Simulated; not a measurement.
# PtRb2Cl6, PBE: a self-consistent calculation at fixed positions

Program: an electronic-structure code (development build), plane waves with its own PAW datasets. The cell is a known structure type with other elements put in, at an estimated volume. It was generated, and needn't be a real material.

## Input

Lengths are in Å, energies in eV and positions fractional. Keys for the starting density, mixing and convergence are left out.

```yaml
crystal:
  lattice:
    - [0.0, 4.954044, 4.954044]
    - [4.954044, 0.0, 4.954044]
    - [4.954044, 4.954044, 0.0]
  atoms:
    - { symbol: Pt, position: [0.0, 0.0, 0.0] }
    - { symbol: Rb, position: [0.25, 0.25, 0.25] }
    - { symbol: Rb, position: [0.75, 0.75, 0.75] }
    - { symbol: Cl, position: [0.76277, 0.23723, 0.23723] }
    - { symbol: Cl, position: [0.23723, 0.76277, 0.23723] }
    - { symbol: Cl, position: [0.23723, 0.76277, 0.76277] }
    - { symbol: Cl, position: [0.76277, 0.23723, 0.76277] }
    - { symbol: Cl, position: [0.23723, 0.23723, 0.76277] }
    - { symbol: Cl, position: [0.76277, 0.76277, 0.23723] }
kpoints:
  mp_grid: { grid: [3, 3, 3], shift: [0.0, 0.0, 0.0] }
magnetization:
  spin_polarized: false
scf:
  occupations: { method: gaussian, width: 0.0197 }
  lower_state_search: "off"
hamiltonian:
  pseudopotentials: { kind: paw }
  xc: pbe
total_charge: -1
basis:
  ecutwfc: 420
```

## Result

- Free energy: -25540.3172 eV per cell, -2837.8130 eV per atom (its zero depends on the PAW datasets)
- Energy extrapolated to zero smearing: -25540.3148 eV per cell
- Valence electrons: 79
- k-points at the start of the run: 4
- Spin: not polarised

Electrons near each atom are the smooth valence density's integral over a sphere (radii in Å: Pt 1.40, Rb 1.40, Cl 1.28). The spheres may overlap, only waves up to 11 Å⁻¹ are summed, and the values aren't ionic charges.

| Atom | Electrons |
|---|---|
| Pt 1 | 17.23 |
| Rb 2 | 7.46 |
| Rb 3 | 7.46 |
| Cl 4 | 6.29 |
| Cl 5 | 6.29 |
| Cl 6 | 6.29 |
| Cl 7 | 6.29 |
| Cl 8 | 6.29 |
| Cl 9 | 6.29 |

Long-wave Fourier components of the smooth valence density, as its integral over the cell times exp(-iG·r), in electrons:

| h k l | d, Å | Re | Im |
|---|---|---|---|
| 0 0 1 | 5.720 | 18.1 | 0.00 |
| 0 1 0 | 5.720 | 18.1 | 0.00 |
| 1 0 0 | 5.720 | 18.1 | 0.00 |
| 1 1 1 | 5.720 | 18.1 | 0.00 |
| 0 1 1 | 4.954 | 12.9 | 0.00 |
| 1 0 1 | 4.954 | 12.9 | 0.00 |
| 1 1 0 | 4.954 | 12.9 | 0.00 |
| 1 2 1 | 3.503 | 13.7 | 0.00 |
| 2 1 1 | 3.503 | 13.7 | 0.00 |
| 0 1 -1 | 3.503 | 13.7 | 0.00 |
| 1 0 -1 | 3.503 | 13.7 | 0.00 |
| 1 1 2 | 3.503 | 13.7 | 0.00 |
| 1 -1 0 | 3.503 | 13.7 | 0.00 |
| 0 1 2 | 2.987 | 10.2 | 0.00 |

This state isn't known to be the ground state.
